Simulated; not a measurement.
# Pb2CoTeO6, PBE: a self-consistent calculation at fixed positions

Program: an electronic-structure code (development build), plane waves with its own PAW datasets. The cell is strained, with displaced atoms. It was generated, and needn't be a real material.

## Input

Lengths are in Å, energies in eV and positions fractional. Keys for the starting density, mixing and convergence are left out.

```yaml
crystal:
  lattice:
    - [-3.107291, 2.749066, 3.764916]
    - [2.747005, -2.865036, 3.592106]
    - [3.132058, 2.889803, -3.846943]
  atoms:
    - { symbol: Pb, position: [0.227073, 0.709424, 0.470677] }
    - { symbol: Pb, position: [0.755435, 0.241489, 0.511255] }
    - { symbol: Co, position: [0.995136, 0.001405, 0.004598] }
    - { symbol: Te, position: [0.491947, 0.514003, 0.009539] }
    - { symbol: O, position: [0.295426, 0.277578, 0.553128] }
    - { symbol: O, position: [0.239419, 0.758633, 0.025566] }
    - { symbol: O, position: [0.694079, 0.704676, 0.428345] }
    - { symbol: O, position: [0.783091, 0.241437, 0.99576] }
    - { symbol: O, position: [0.276108, 0.253136, 0.996543] }
    - { symbol: O, position: [0.720891, 0.769959, 0.001296] }
kpoints:
  mp_grid: { grid: [4, 4, 5], shift: [0.0, 0.5, 0.5] }
magnetization:
  spin_polarized: false
scf:
  occupations: { method: fermi_dirac, width: 0.01 }
  lower_state_search: "off"
hamiltonian:
  pseudopotentials: { kind: paw }
  xc: pbe
basis:
  ecutwfc: 420
```

## Result

- Free energy: -39314.2383 eV per cell, -3931.4238 eV per atom (its zero depends on the PAW datasets)
- Energy extrapolated to zero smearing: -39314.2373 eV per cell
- Valence electrons: 97
- k-points at the start of the run: 40
- Spin: not polarised

Electrons near each atom are the smooth valence density's integral over a sphere (radii in Å: Pb 1.40, Co 1.39, Te 1.40, O 0.95). The spheres may overlap, only waves up to 11 Å⁻¹ are summed, and the values aren't ionic charges.

| Atom | Electrons |
|---|---|
| Pb 1 | 11.84 |
| Pb 2 | 11.81 |
| Co 3 | 17.24 |
| Te 4 | 16.27 |
| O 5 | 5.73 |
| O 6 | 5.71 |
| O 7 | 5.88 |
| O 8 | 5.67 |
| O 9 | 5.94 |
| O 10 | 5.85 |

Long-wave Fourier components of the smooth valence density, as its integral over the cell times exp(-iG·r), in electrons:

| h k l | d, Å | Re | Im |
|---|---|---|---|
| 1 0 -1 | 4.798 | 2.98 | -0.44 |
| 0 1 -1 | 4.535 | 0.31 | 0.49 |
| 1 0 0 | 4.406 | 0.75 | -0.30 |
| 0 1 0 | 4.385 | -0.50 | 0.40 |
| 0 0 1 | 4.075 | 17.6 | -3.31 |
| 1 -1 0 | 4.049 | 16.5 | 5.29 |
| 1 1 -1 | 3.666 | 16.4 | -0.78 |
| 1 -1 -1 | 2.930 | 26.9 | 1.78 |
| 1 1 -2 | 2.849 | 26.1 | 4.47 |
| 1 -1 1 | 2.818 | 26.9 | 1.87 |
| 2 0 -1 | 2.777 | 26.5 | 3.76 |
| 0 2 -1 | 2.662 | 24.4 | 3.52 |
| 1 1 0 | 2.617 | 25.0 | 1.82 |
| 1 0 -2 | 2.534 | 6.11 | -0.37 |

This state isn't known to be the ground state.
